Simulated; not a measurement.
# Ge2Fe2Nd, PBE +U: a self-consistent calculation at fixed positions

Program: an electronic-structure code (development build), plane waves with its own PAW datasets. The cell is a known structure type with other elements put in, at an estimated volume. It was generated, and needn't be a real material.

## Input

Lengths are in Å, energies in eV and positions fractional. Keys for the starting density, mixing and convergence are left out.

```yaml
crystal:
  lattice:
    - [0.0, 4.17801096, 0.0]
    - [4.17801096, 0.0, 0.0]
    - [2.08900498, 2.08900498, -4.90661866]
  atoms:
    - { symbol: Ge, position: [0.3664, 0.3664, 0.2672] }
    - { symbol: Ge, position: [0.6336, 0.6336, 0.7328] }
    - { symbol: Fe, position: [0.75, 0.25, 0.5], spin: 4.0 }
    - { symbol: Fe, position: [0.25, 0.75, 0.5], spin: -4.0 }
    - { symbol: Nd, position: [0.0, 0.0, 0.0], spin: 3.0 }
kpoints:
  mp_grid: { grid: [5, 5, 4], shift: [0.5, 0.5, 0.0] }
magnetization:
  spin_polarized: true
scf:
  occupations: { method: methfessel_paxton, width: 0.0106 }
hamiltonian:
  pseudopotentials: { kind: paw }
  xc: pbe
  hubbard:
    projectors: all-electron-ortho-atomic
    sites:
      - { species: Fe, l: d, u_eff: 3.85 }
      - { species: Nd, l: f, u_eff: 2.06 }
basis:
  ecutwfc: 420
```

## Result

- Free energy: -24878.7324 eV per cell, -4975.7465 eV per atom (its zero depends on the PAW datasets)
- Energy extrapolated to zero smearing: -24878.7324 eV per cell
- Valence electrons: 74
- k-points at the start of the run: 51 (the crystal's symmetry wasn't imposed)
- Spin: collinear
- Total spin moment of the cell: about 3.2 μB

Electrons near each atom are the smooth valence density's integral over a sphere (radii in Å: Ge 1.40, Fe 1.40, Nd 1.40). The spheres may overlap, only waves up to 11 Å⁻¹ are summed, and the values aren't ionic charges. The spin moments are the program's own, from other spheres that don't overlap.

| Atom | Electrons | Spin moment, μB |
|---|---|---|
| Ge 1 | 13.40 | -0.02 |
| Ge 2 | 13.40 | 0.00 |
| Fe 3 | 15.86 | 2.54 |
| Fe 4 | 15.86 | -2.56 |
| Nd 5 | 11.52 | 3.10 |

Long-wave Fourier components of the smooth valence density, as its integral over the cell times exp(-iG·r), in electrons:

| h k l | d, Å | Re | Im |
|---|---|---|---|
| 0 0 1 | 4.907 | -20.3 | -0.01 |
| 0 1 0 | 3.844 | -6.21 | 0.00 |
| 1 0 0 | 3.844 | -6.13 | 0.00 |
| 0 1 1 | 3.844 | -6.21 | 0.00 |
| 1 0 1 | 3.844 | -6.13 | 0.00 |
| 1 -1 0 | 2.954 | 2.87 | 0.00 |
| 1 1 1 | 2.954 | 2.87 | 0.00 |
| 0 1 -1 | 2.576 | 19.6 | 0.01 |
| 1 0 -1 | 2.576 | 19.5 | 0.01 |
| 0 1 2 | 2.576 | 19.6 | -0.01 |
| 1 0 2 | 2.576 | 19.5 | 0.00 |
| 1 1 0 | 2.531 | 23.7 | 0.00 |
| 1 -1 1 | 2.531 | 23.7 | 0.00 |
| 1 -1 -1 | 2.531 | 23.7 | 0.00 |

This state isn't known to be the ground state. An open f shell has many self-consistent states, and a run often ends in a higher one.
